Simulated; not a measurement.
# As2Se3, PBEsol: a self-consistent calculation at fixed positions

Program: an electronic-structure code (development build), plane waves with its own PAW datasets. The cell is a known structure type with other elements put in, at an estimated volume. It was generated, and needn't be a real material.

## Input

Lengths are in Å, energies in eV and positions fractional. Keys for the starting density, mixing and convergence are left out.

```yaml
crystal:
  lattice:
    - [1.968147, 3.408928, 0.0]
    - [-1.968147, 3.408928, 0.0]
    - [-1.968147, 1.136306, 9.320755]
  atoms:
    - { symbol: As, position: [0.718, 0.564, 0.154] }
    - { symbol: Se, position: [0.818, 0.364, 0.454] }
    - { symbol: Se, position: [0.525, 0.95, 0.575] }
    - { symbol: As, position: [0.242, 0.516, 0.726] }
    - { symbol: Se, position: [0.0, 0.0, 0.0] }
kpoints:
  mp_grid: { grid: [5, 5, 2], shift: [0.0, 0.5, 0.5] }
magnetization:
  spin_polarized: false
scf:
  occupations: { method: fermi_dirac }
  lower_state_search: "off"
hamiltonian:
  pseudopotentials: { kind: paw }
  xc: pbesol
basis:
  ecutwfc: 420
```

## Result

- Free energy: -25896.7238 eV per cell, -5179.3448 eV per atom (its zero depends on the PAW datasets)
- Energy extrapolated to zero smearing: -25896.7061 eV per cell
- Valence electrons: 78
- k-points at the start of the run: 15
- Spin: not polarised

Electrons near each atom are the smooth valence density's integral over a sphere (radii in Å: As 1.40, Se 1.40). The spheres may overlap, only waves up to 11 Å⁻¹ are summed, and the values aren't ionic charges.

| Atom | Electrons |
|---|---|
| As 1 | 13.67 |
| Se 2 | 15.03 |
| Se 3 | 15.03 |
| As 4 | 13.78 |
| Se 5 | 14.76 |

Long-wave Fourier components of the smooth valence density, as its integral over the cell times exp(-iG·r), in electrons:

| h k l | d, Å | Re | Im |
|---|---|---|---|
| 0 0 1 | 9.321 | -7.02 | 4.97 |
| 0 0 2 | 4.660 | 16.1 | -18.5 |
| 1 0 0 | 3.384 | 3.43 | 12.1 |
| 0 1 1 | 3.384 | 3.43 | 12.1 |
| 1 1 0 | 3.384 | 3.43 | -12.1 |
| 1 0 -1 | 3.312 | -5.50 | 0.07 |
| 0 1 0 | 3.312 | -5.49 | 0.08 |
| 1 1 1 | 3.312 | -5.50 | -0.07 |
| 0 0 3 | 3.107 | -3.21 | -9.23 |
| 1 0 1 | 3.064 | 35.2 | -8.08 |
| 0 1 2 | 3.064 | 35.2 | -8.08 |
| 1 1 -1 | 3.064 | 35.2 | 8.08 |
| 1 0 -2 | 2.911 | 6.30 | 2.48 |
| 0 1 -1 | 2.911 | 6.30 | 2.48 |

This state isn't known to be the ground state.
